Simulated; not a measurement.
# Be2Br6, PBE: a self-consistent calculation at fixed positions

Program: an electronic-structure code (development build), plane waves with its own PAW datasets. The cell is a known structure type with other elements put in, at an estimated volume. It was generated, and needn't be a real material.

## Input

Lengths are in Å, energies in eV and positions fractional. Keys for the starting density, mixing and convergence are left out.

```yaml
crystal:
  lattice:
    - [5.074474, 0.0, 0.0]
    - [0.819271, 5.22699, 0.0]
    - [1.580555, 2.225037, 7.310483]
  atoms:
    - { symbol: Be, position: [0.18252, 0.5015, 0.18682] }
    - { symbol: Be, position: [0.81748, 0.4985, 0.81318] }
    - { symbol: Br, position: [0.86782, 0.2046, 0.14231] }
    - { symbol: Br, position: [0.13218, 0.7954, 0.85769] }
    - { symbol: Br, position: [0.21597, 0.22789, 0.46191] }
    - { symbol: Br, position: [0.78403, 0.77211, 0.53809] }
    - { symbol: Br, position: [0.45999, 0.77374, 0.20641] }
    - { symbol: Br, position: [0.54001, 0.22626, 0.79359] }
kpoints:
  mp_grid: { grid: [4, 4, 3], shift: [0.5, 0.0, 0.5] }
magnetization:
  spin_polarized: false
scf:
  occupations: { method: gaussian, width: 0.0101 }
  lower_state_search: "off"
hamiltonian:
  pseudopotentials: { kind: paw }
  xc: pbe
basis:
  ecutwfc: 420
```

## Result

- Free energy: -16886.0885 eV per cell, -2110.7611 eV per atom (its zero depends on the PAW datasets)
- Energy extrapolated to zero smearing: -16886.0881 eV per cell
- Valence electrons: 46
- k-points at the start of the run: 24
- Spin: not polarised

Electrons near each atom are the smooth valence density's integral over a sphere (radii in Å: Be 1.31, Br 1.40). The spheres may overlap, only waves up to 11 Å⁻¹ are summed, and the values aren't ionic charges.

| Atom | Electrons |
|---|---|
| Be 1 | 1.60 |
| Be 2 | 1.60 |
| Br 3 | 6.01 |
| Br 4 | 6.01 |
| Br 5 | 6.00 |
| Br 6 | 6.00 |
| Br 7 | 5.99 |
| Br 8 | 5.99 |

Long-wave Fourier components of the smooth valence density, as its integral over the cell times exp(-iG·r), in electrons:

| h k l | d, Å | Re | Im |
|---|---|---|---|
| 0 0 1 | 7.311 | 0.23 | 0.00 |
| 0 1 0 | 5.000 | 3.53 | 0.00 |
| 1 0 0 | 4.945 | 0.07 | 0.00 |
| 0 1 1 | 4.835 | -0.30 | 0.00 |
| 1 0 1 | 4.449 | -0.78 | 0.00 |
| 1 1 1 | 3.874 | 1.94 | 0.00 |
| 1 0 -1 | 3.816 | 0.44 | 0.00 |
| 1 1 0 | 3.703 | 0.09 | 0.00 |
| 0 1 -1 | 3.660 | 0.51 | 0.00 |
| 0 0 2 | 3.655 | -2.28 | 0.00 |
| 0 1 2 | 3.471 | 0.77 | 0.00 |
| 1 -1 0 | 3.355 | 0.04 | 0.00 |
| 1 0 2 | 3.201 | 11.5 | 0.00 |
| 1 1 2 | 3.199 | -11.4 | 0.00 |

This state isn't known to be the ground state.
